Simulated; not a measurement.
# Fe4As4S4, a composed functional: a self-consistent calculation at fixed positions

Program: an electronic-structure code (development build), plane waves with its own PAW datasets. The cell is a crystal's, with a point defect. It was generated, and needn't be a real material.

## Input

Lengths are in Å, energies in eV and positions fractional. Keys for the starting density, mixing and convergence are left out.

```yaml
crystal:
  lattice:
    - [5.910484, -0.000228, -0.000276]
    - [-0.000226, 5.835729, 0.000221]
    - [-2.249527, 0.000296, 5.514552]
  atoms:
    - { symbol: Fe, position: [0.265213, 0.993977, 0.269202] }
    - { symbol: Fe, position: [0.731583, 0.000827, 0.719174] }
    - { symbol: As, position: [0.266216, 0.501053, 0.789518] }
    - { symbol: Fe, position: [0.718975, 0.490032, 0.205959] }
    - { symbol: As, position: [0.149735, 0.378467, 0.366094] }
    - { symbol: As, position: [0.840304, 0.621628, 0.636148] }
    - { symbol: As, position: [0.150046, 0.127541, 0.862921] }
    - { symbol: Fe, position: [0.843369, 0.874826, 0.13798] }
    - { symbol: S, position: [0.349515, 0.628366, 0.172968] }
    - { symbol: S, position: [0.653858, 0.37874, 0.825167] }
    - { symbol: S, position: [0.347807, 0.870019, 0.688648] }
    - { symbol: S, position: [0.650586, 0.129771, 0.33169] }
kpoints:
  mp_grid: { grid: [4, 3, 3], shift: [0.5, 0.0, 0.0] }
magnetization:
  spin_polarized: false
scf:
  occupations: { method: gaussian, width: 0.1032 }
  lower_state_search: "off"
hamiltonian:
  pseudopotentials: { kind: paw }
  xc: { exchange: { slater: 0.67, rpw86: 0.33 }, correlation: vwn5 }
basis:
  ecutwfc: 420
```

## Result

- Free energy: -40687.3702 eV per cell, -3390.6142 eV per atom (its zero depends on the PAW datasets)
- Energy extrapolated to zero smearing: -40687.3284 eV per cell
- Valence electrons: 148
- k-points at the start of the run: 18
- Spin: not polarised

Electrons near each atom are the smooth valence density's integral over a sphere (radii in Å: Fe 1.40, As 1.40, S 1.32). The spheres may overlap, only waves up to 11 Å⁻¹ are summed, and the values aren't ionic charges.

| Atom | Electrons |
|---|---|
| Fe 1 | 15.98 |
| Fe 2 | 16.03 |
| As 3 | 14.65 |
| Fe 4 | 16.15 |
| As 5 | 14.15 |
| As 6 | 14.22 |
| As 7 | 14.26 |
| Fe 8 | 15.45 |
| S 9 | 5.54 |
| S 10 | 5.53 |
| S 11 | 5.45 |
| S 12 | 5.43 |

Long-wave Fourier components of the smooth valence density, as its integral over the cell times exp(-iG·r), in electrons:

| h k l | d, Å | Re | Im |
|---|---|---|---|
| 0 1 0 | 5.836 | 1.46 | 0.52 |
| 0 0 1 | 5.514 | 3.36 | -2.03 |
| 1 0 0 | 5.473 | 12.4 | 3.01 |
| 1 0 -1 | 4.924 | 0.80 | -0.48 |
| 0 1 1 | 4.008 | 8.05 | 0.98 |
| 0 1 -1 | 4.008 | 6.63 | 0.48 |
| 1 -1 0 | 3.992 | 19.2 | -0.40 |
| 1 1 0 | 3.992 | -16.3 | -0.81 |
| 1 -1 -1 | 3.764 | 38.0 | -0.33 |
| 1 1 -1 | 3.763 | 35.3 | 1.22 |
| 1 0 1 | 3.309 | -1.20 | 0.48 |
| 1 0 -2 | 2.951 | -39.2 | -1.39 |
| 2 0 -1 | 2.931 | -1.71 | 0.00 |
| 0 2 0 | 2.918 | 43.9 | 3.43 |

This state isn't known to be the ground state.
